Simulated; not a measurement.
# H3LiNi, a composed functional: a self-consistent calculation at fixed positions

Program: an electronic-structure code (development build), plane waves with its own PAW datasets. The cell is a known structure type with other elements put in, at an estimated volume. It was generated, and needn't be a real material.

## Input

Lengths are in Å, energies in eV and positions fractional. Keys for the starting density, mixing and convergence are left out.

```yaml
crystal:
  lattice:
    - [3.255599, 0.0, 0.0]
    - [0.0, 3.255599, 0.0]
    - [0.0, 0.0, 3.255599]
  atoms:
    - { symbol: H, position: [0.5, 0.0, 0.0] }
    - { symbol: H, position: [0.0, 0.5, 0.0] }
    - { symbol: H, position: [0.0, 0.0, 0.5] }
    - { symbol: Li, position: [0.5, 0.5, 0.5] }
    - { symbol: Ni, position: [0.0, 0.0, 0.0] }
kpoints:
  mp_grid: { grid: [4, 4, 4], shift: [0, 0, 0] }
magnetization:
  spin_polarized: false
scf:
  occupations: { method: fermi_dirac, width: 0.0187 }
hamiltonian:
  pseudopotentials: { kind: paw }
  xc:
    exchange: pbe
    correlation: pbe
    exx: { coeff: 0.432, omega: 0.193 }
basis:
  ecutwfc: 420
```

## Result

The hybrid ran on the mesh above. Its free energy and density were then corrected to a 6×6×6 mesh, by adding the change that a PBE run showed between the two meshes.

- Free energy: -6090.1522 eV per cell, -1218.0304 eV per atom (its zero depends on the PAW datasets)
- Valence electrons: 24
- k-points at the start of the run: 10
- Spin: not polarised

Electrons near each atom are the smooth valence density's integral over a sphere (radii in Å: H 0.66, Li 1.40, Ni 1.38). The spheres may overlap, only waves up to 11 Å⁻¹ are summed, and the values aren't ionic charges.

| Atom | Electrons |
|---|---|
| H 1 | 0.69 |
| H 2 | 0.69 |
| H 3 | 0.69 |
| Li 4 | 2.70 |
| Ni 5 | 18.25 |

Long-wave Fourier components of the smooth valence density, as its integral over the cell times exp(-iG·r), in electrons:

| h k l | d, Å | Re | Im |
|---|---|---|---|
| 0 0 1 | 3.256 | 13.0 | 0.00 |
| 0 1 0 | 3.256 | 13.0 | 0.00 |
| 1 0 0 | 3.256 | 13.0 | 0.00 |
| 0 1 1 | 2.302 | 12.8 | 0.00 |
| 0 1 -1 | 2.302 | 12.8 | 0.00 |
| 1 0 1 | 2.302 | 12.8 | 0.00 |
| 1 0 -1 | 2.302 | 12.8 | 0.00 |
| 1 1 0 | 2.302 | 12.8 | 0.00 |
| 1 -1 0 | 2.302 | 12.8 | 0.00 |
| 1 1 1 | 1.880 | 7.37 | 0.00 |
| 1 1 -1 | 1.880 | 7.37 | 0.00 |
| 1 -1 1 | 1.880 | 7.37 | 0.00 |
| 1 -1 -1 | 1.880 | 7.37 | 0.00 |
| 0 0 2 | 1.628 | 10.9 | 0.00 |

This state isn't known to be the ground state.
